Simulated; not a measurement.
# Cl6Zr2Cs2, r2SCAN with spin-orbit coupling: a self-consistent calculation at fixed positions

Program: an electronic-structure code (development build), plane waves with its own PAW datasets. The cell is a known structure type with other elements put in, at an estimated volume. It was generated, and needn't be a real material.

## Input

Lengths are in Å, energies in eV and positions fractional. Keys for the starting density, mixing and convergence are left out.

```yaml
crystal:
  lattice:
    - [7.211573, 0.0, 0.0]
    - [-3.605787, 6.245409, 0.0]
    - [0.0, 0.0, 5.931151]
  atoms:
    - { symbol: Cl, position: [0.1611, 0.8389, 0.25] }
    - { symbol: Cl, position: [0.3222, 0.1611, 0.75] }
    - { symbol: Cl, position: [0.1611, 0.3222, 0.25] }
    - { symbol: Cl, position: [0.8389, 0.1611, 0.75] }
    - { symbol: Cl, position: [0.6778, 0.8389, 0.25] }
    - { symbol: Cl, position: [0.8389, 0.6778, 0.75] }
    - { symbol: Zr, position: [0.0, 0.0, 0.0] }
    - { symbol: Zr, position: [0.0, 0.0, 0.5] }
    - { symbol: Cs, position: [0.3333, 0.6667, 0.75] }
    - { symbol: Cs, position: [0.6666, 0.3333, 0.25] }
kpoints:
  mp_grid: { grid: [3, 3, 3], shift: [0.0, 0.0, 0.0] }
magnetization:
  noncollinear: true
  spin_orbit: true
scf:
  occupations: { method: fermi_dirac }
hamiltonian:
  pseudopotentials: { kind: paw_fr }
  xc: r2scan
basis:
  ecutwfc: 500
```

## Result

- Free energy: -26243.8869 eV per cell, -2624.3887 eV per atom (its zero depends on the PAW datasets)
- Energy extrapolated to zero smearing: -26243.7675 eV per cell
- Valence electrons: 84
- k-points at the start of the run: 8
- Spin: spinor wavefunctions, with every site's spin moment under 0.01 μB

Electrons near each atom are the smooth valence density's integral over a sphere (radii in Å: Cl 1.28, Zr 1.40, Cs 1.40). The spheres may overlap, only waves up to 11 Å⁻¹ are summed, and the values aren't ionic charges.

| Atom | Electrons |
|---|---|
| Cl 1 | 6.36 |
| Cl 2 | 6.36 |
| Cl 3 | 6.36 |
| Cl 4 | 6.36 |
| Cl 5 | 6.36 |
| Cl 6 | 6.36 |
| Zr 7 | 10.38 |
| Zr 8 | 10.38 |
| Cs 9 | 6.68 |
| Cs 10 | 6.68 |

Long-wave Fourier components of the smooth valence density, as its integral over the cell times exp(-iG·r), in electrons:

| h k l | d, Å | Re | Im |
|---|---|---|---|
| 0 1 0 | 6.245 | 20.6 | 0.00 |
| 1 0 0 | 6.245 | 20.6 | 0.00 |
| 1 -1 0 | 6.245 | 20.6 | 0.00 |
| 0 1 1 | 4.301 | -0.64 | 0.00 |
| 0 1 -1 | 4.301 | 0.64 | 0.00 |
| 1 0 1 | 4.301 | 0.64 | 0.00 |
| 1 0 -1 | 4.301 | -0.64 | 0.00 |
| 1 -1 1 | 4.301 | -0.64 | 0.00 |
| 1 -1 -1 | 4.301 | 0.64 | 0.00 |
| 1 -2 0 | 3.606 | 13.9 | 0.00 |
| 1 1 0 | 3.606 | 13.9 | 0.00 |
| 2 -1 0 | 3.606 | 13.9 | 0.01 |
| 0 2 0 | 3.123 | -1.65 | 0.00 |
| 2 0 0 | 3.123 | -1.65 | 0.00 |

A later search on this cell and these settings reached a state 18 meV per atom lower, so the state above isn't the ground state.
